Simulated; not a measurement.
# K2Sb2Mn2, a composed functional: a self-consistent calculation at fixed positions

Program: an electronic-structure code (development build), plane waves with its own PAW datasets. The cell matches entry 1521901 of the Crystallography Open Database, at 0.995 times its volume per atom.

## Input

Lengths are in Å, energies in eV and positions fractional. Keys for the starting density, mixing and convergence are left out.

```yaml
crystal:
  lattice:
    - [4.621338, 0.0, 0.0]
    - [0.0, 4.621338, 0.0]
    - [0.0, 0.0, 8.107558]
  atoms:
    - { symbol: K, position: [0.0, 0.5, 0.656] }
    - { symbol: K, position: [0.5, 0.0, 0.344] }
    - { symbol: Sb, position: [0.0, 0.5, 0.196] }
    - { symbol: Sb, position: [0.5, 0.0, 0.804] }
    - { symbol: Mn, position: [0.0, 0.0, 0.0] }
    - { symbol: Mn, position: [0.5, 0.5, 0.0] }
kpoints:
  mp_grid: { grid: [3, 3, 1], shift: [0, 0, 0] }
magnetization:
  spin_polarized: false
scf:
  occupations: { method: fermi_dirac }
hamiltonian:
  pseudopotentials: { kind: paw }
  xc:
    exchange: pbe
    correlation: pbe
    exx: { coeff: 0.154, omega: 0.323 }
basis:
  ecutwfc: 420
```

## Result

The hybrid ran on the mesh above. Its free energy and density were then corrected to a 4×4×3 mesh, by adding the change that a PBE run showed between the two meshes.

- Free energy: -23843.0991 eV per cell, -3973.8498 eV per atom (its zero depends on the PAW datasets)
- Valence electrons: 78
- k-points at the start of the run: 3
- Spin: not polarised

Electrons near each atom are the smooth valence density's integral over a sphere (radii in Å: K 1.40, Sb 1.40, Mn 1.40). The spheres may overlap, only waves up to 11 Å⁻¹ are summed, and the values aren't ionic charges.

| Atom | Electrons |
|---|---|
| K 1 | 7.86 |
| K 2 | 7.86 |
| Sb 3 | 13.15 |
| Sb 4 | 13.15 |
| Mn 5 | 14.09 |
| Mn 6 | 14.09 |

Long-wave Fourier components of the smooth valence density, as its integral over the cell times exp(-iG·r), in electrons:

| h k l | d, Å | Re | Im |
|---|---|---|---|
| 0 0 1 | 8.108 | 28.6 | 0.00 |
| 0 0 2 | 4.054 | 2.09 | 0.00 |
| 0 1 1 | 4.015 | 0.00 | 10.3 |
| 0 1 -1 | 4.015 | 0.00 | -10.3 |
| 1 0 1 | 4.015 | 0.00 | -10.3 |
| 1 0 -1 | 4.015 | 0.00 | 10.3 |
| 1 1 0 | 3.268 | -8.18 | 0.00 |
| 1 -1 0 | 3.268 | -8.18 | 0.00 |
| 0 1 2 | 3.047 | 0.00 | 20.6 |
| 0 1 -2 | 3.047 | 0.00 | -20.6 |
| 1 0 2 | 3.047 | 0.00 | -20.6 |
| 1 0 -2 | 3.047 | 0.00 | 20.6 |
| 1 1 1 | 3.031 | 20.7 | 0.00 |
| 1 1 -1 | 3.031 | 20.7 | 0.00 |

This state isn't known to be the ground state.
